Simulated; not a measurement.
# CaF2, a composed functional: a self-consistent calculation at fixed positions

Program: an electronic-structure code (development build), plane waves with its own PAW datasets. The cell is a known structure type with other elements put in, at an estimated volume. It was generated, and needn't be a real material.

## Input

Lengths are in Å, energies in eV and positions fractional. Keys for the starting density, mixing and convergence are left out.

```yaml
crystal:
  lattice:
    - [0.0, 2.814535, 2.814535]
    - [2.814535, 0.0, 2.814535]
    - [2.814535, 2.814535, 0.0]
  atoms:
    - { symbol: Ca, position: [0.0, 0.0, 0.0] }
    - { symbol: F, position: [0.25, 0.25, 0.25] }
    - { symbol: F, position: [0.75, 0.75, 0.75] }
kpoints:
  mp_grid: { grid: [6, 6, 6], shift: [0.0, 0.0, 0.0] }
magnetization:
  spin_polarized: false
scf:
  occupations: { method: fermi_dirac }
  lower_state_search: "off"
hamiltonian:
  pseudopotentials: { kind: paw }
  xc: { exchange: rpbe, correlation: lda }
basis:
  ecutwfc: 420
```

## Result

- Free energy: -3488.5672 eV per cell, -1162.8557 eV per atom (its zero depends on the PAW datasets)
- Energy extrapolated to zero smearing: -3488.5672 eV per cell
- Valence electrons: 24
- k-points at the start of the run: 16
- Spin: not polarised

Electrons near each atom are the smooth valence density's integral over a sphere (radii in Å: Ca 1.40, F 0.96). The spheres may overlap, only waves up to 11 Å⁻¹ are summed, and the values aren't ionic charges.

| Atom | Electrons |
|---|---|
| Ca 1 | 8.38 |
| F 2 | 6.75 |
| F 3 | 6.75 |

Long-wave Fourier components of the smooth valence density, as its integral over the cell times exp(-iG·r), in electrons:

| h k l | d, Å | Re | Im |
|---|---|---|---|
| 0 0 1 | 3.250 | 6.01 | 0.00 |
| 0 1 0 | 3.250 | 6.01 | 0.00 |
| 1 0 0 | 3.250 | 6.01 | 0.00 |
| 1 1 1 | 3.250 | 6.01 | 0.00 |
| 0 1 1 | 2.814 | -5.44 | 0.00 |
| 1 0 1 | 2.814 | -5.44 | 0.00 |
| 1 1 0 | 2.814 | -5.44 | 0.00 |
| 0 1 -1 | 1.990 | 11.6 | 0.00 |
| 1 0 -1 | 1.990 | 11.6 | 0.00 |
| 1 1 2 | 1.990 | 11.6 | 0.00 |
| 1 -1 0 | 1.990 | 11.6 | 0.00 |
| 1 2 1 | 1.990 | 11.6 | 0.00 |
| 2 1 1 | 1.990 | 11.6 | 0.00 |
| 0 1 2 | 1.697 | 2.70 | 0.00 |

This state isn't known to be the ground state.
